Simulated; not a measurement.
# Cr2F6, r2SCAN: a self-consistent calculation at fixed positions

Program: an electronic-structure code (development build), plane waves with its own PAW datasets. The cell matches entry 2102656 of the Crystallography Open Database, at 1.017 times its volume per atom.

## Input

Lengths are in Å, energies in eV and positions fractional. Keys for the starting density, mixing and convergence are left out.

```yaml
crystal:
  lattice:
    - [2.3728882, 1.36998856, 4.43142617]
    - [-2.3728882, 1.36998856, 4.43142617]
    - [0.0, -2.73997711, 4.43142617]
  atoms:
    - { symbol: Cr, position: [0.0, 0.0, 0.0], spin: 3.0 }
    - { symbol: Cr, position: [0.5, 0.5, 0.5], spin: -3.0 }
    - { symbol: F, position: [0.9014, 0.5986, 0.25] }
    - { symbol: F, position: [0.25, 0.9014, 0.5986] }
    - { symbol: F, position: [0.5986, 0.25, 0.9014] }
    - { symbol: F, position: [0.0986, 0.4014, 0.75] }
    - { symbol: F, position: [0.75, 0.0986, 0.4014] }
    - { symbol: F, position: [0.4014, 0.75, 0.0986] }
kpoints:
  mp_grid: { grid: [5, 5, 5], shift: [0.0, 0.0, 0.0] }
magnetization:
  spin_polarized: true
scf:
  occupations: { method: methfessel_paxton, width: 0.1485 }
hamiltonian:
  pseudopotentials: { kind: paw }
  xc: r2scan
basis:
  ecutwfc: 500
```

## Result

- Free energy: -11631.3250 eV per cell, -1453.9156 eV per atom (its zero depends on the PAW datasets)
- Energy extrapolated to zero smearing: -11631.3250 eV per cell
- Valence electrons: 70
- k-points at the start of the run: 23
- Spin: collinear
- Total spin moment of the cell: about 0.0 μB

Electrons near each atom are the smooth valence density's integral over a sphere (radii in Å: Cr 1.40, F 0.96). The spheres may overlap, only waves up to 11 Å⁻¹ are summed, and the values aren't ionic charges. The spin moments are the program's own, from other spheres that don't overlap.

| Atom | Electrons | Spin moment, μB |
|---|---|---|
| Cr 1 | 14.28 | 2.37 |
| Cr 2 | 14.28 | -2.37 |
| F 3 | 6.79 | 0.00 |
| F 4 | 6.79 | 0.00 |
| F 5 | 6.79 | 0.00 |
| F 6 | 6.79 | 0.00 |
| F 7 | 6.79 | 0.00 |
| F 8 | 6.79 | 0.00 |

Long-wave Fourier components of the smooth valence density, as its integral over the cell times exp(-iG·r), in electrons:

| h k l | d, Å | Re | Im |
|---|---|---|---|
| 0 1 1 | 3.496 | 21.8 | 0.00 |
| 1 0 1 | 3.496 | 21.8 | 0.00 |
| 1 1 0 | 3.496 | 21.8 | 0.00 |
| 1 1 2 | 2.584 | 15.0 | 0.00 |
| 1 2 1 | 2.584 | 15.0 | 0.00 |
| 2 1 1 | 2.584 | 15.0 | 0.00 |
| 1 -1 0 | 2.373 | 1.63 | 0.00 |
| 0 1 -1 | 2.373 | 1.63 | 0.00 |
| 1 0 -1 | 2.373 | 1.63 | 0.00 |
| 2 2 2 | 2.216 | -11.9 | 0.00 |
| 0 1 2 | 2.092 | 21.6 | 0.00 |
| 1 0 2 | 2.092 | -21.6 | 0.00 |
| 0 2 1 | 2.092 | -21.6 | 0.00 |
| 2 0 1 | 2.092 | 21.6 | 0.00 |

This state isn't known to be the ground state.
